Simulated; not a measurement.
# Pt2H7K4, PBE: a self-consistent calculation at fixed positions

Program: an electronic-structure code (development build), plane waves with its own PAW datasets. The cell is a crystal's, with a point defect. It was generated, and needn't be a real material.

## Input

Lengths are in Å, energies in eV and positions fractional. Keys for the starting density, mixing and convergence are left out.

```yaml
crystal:
  lattice:
    - [5.689531, -0.003239, 0.021983]
    - [-0.003239, 5.652877, 0.027768]
    - [0.031841, 0.04022, 8.280295]
  atoms:
    - { symbol: Pt, position: [0.013316, 0.028915, 0.019033] }
    - { symbol: Pt, position: [0.492351, 0.473705, 0.479318] }
    - { symbol: H, position: [0.215615, 0.22139, 0.998549] }
    - { symbol: H, position: [0.78797, 0.774324, 0.985141] }
    - { symbol: H, position: [0.711409, 0.312473, 0.490029] }
    - { symbol: H, position: [0.985738, 0.009367, 0.187653] }
    - { symbol: H, position: [0.517105, 0.487147, 0.700302] }
    - { symbol: H, position: [0.490246, 0.507813, 0.307531] }
    - { symbol: H, position: [0.018668, 0.029251, 0.806358] }
    - { symbol: K, position: [0.03178, 0.50157, 0.248797] }
    - { symbol: K, position: [0.003348, 0.498232, 0.76105] }
    - { symbol: K, position: [0.524704, 0.037091, 0.252439] }
    - { symbol: K, position: [0.519408, 0.970331, 0.77235] }
kpoints:
  mp_grid: { grid: [3, 3, 2], shift: [0.0, 0.0, 0.5] }
magnetization:
  spin_polarized: false
scf:
  occupations: { method: fermi_dirac }
  lower_state_search: "off"
hamiltonian:
  pseudopotentials: { kind: paw }
  xc: pbe
basis:
  ecutwfc: 420
```

## Result

- Free energy: -31310.6537 eV per cell, -2408.5118 eV per atom (its zero depends on the PAW datasets)
- Energy extrapolated to zero smearing: -31310.5995 eV per cell
- Valence electrons: 79
- k-points at the start of the run: 9
- Spin: not polarised

Electrons near each atom are the smooth valence density's integral over a sphere (radii in Å: Pt 1.40, H 0.66, K 1.40). The spheres may overlap, only waves up to 11 Å⁻¹ are summed, and the values aren't ionic charges.

| Atom | Electrons |
|---|---|
| Pt 1 | 17.41 |
| Pt 2 | 17.35 |
| H 3 | 0.73 |
| H 4 | 0.61 |
| H 5 | 0.74 |
| H 6 | 0.92 |
| H 7 | 0.64 |
| H 8 | 0.88 |
| H 9 | 0.67 |
| K 10 | 7.85 |
| K 11 | 7.83 |
| K 12 | 7.85 |
| K 13 | 7.82 |

Long-wave Fourier components of the smooth valence density, as its integral over the cell times exp(-iG·r), in electrons:

| h k l | d, Å | Re | Im |
|---|---|---|---|
| 0 0 1 | 8.280 | 2.69 | -4.22 |
| 1 0 0 | 5.689 | 0.15 | -0.73 |
| 0 1 0 | 5.653 | -0.46 | -6.86 |
| 1 0 1 | 4.706 | 29.3 | -0.93 |
| 0 1 1 | 4.690 | 27.5 | 0.93 |
| 1 0 -1 | 4.672 | 31.6 | -1.59 |
| 0 1 -1 | 4.647 | 33.8 | 0.56 |
| 0 0 2 | 4.140 | 1.24 | 3.31 |
| 1 -1 0 | 4.012 | 6.74 | 2.08 |
| 1 1 0 | 4.008 | 4.43 | 2.19 |
| 1 1 1 | 3.625 | 0.32 | -9.62 |
| 1 -1 -1 | 3.613 | 2.29 | 6.24 |
| 1 -1 1 | 3.609 | 0.11 | 0.78 |
| 1 1 -1 | 3.590 | -7.49 | -2.37 |

This state isn't known to be the ground state.
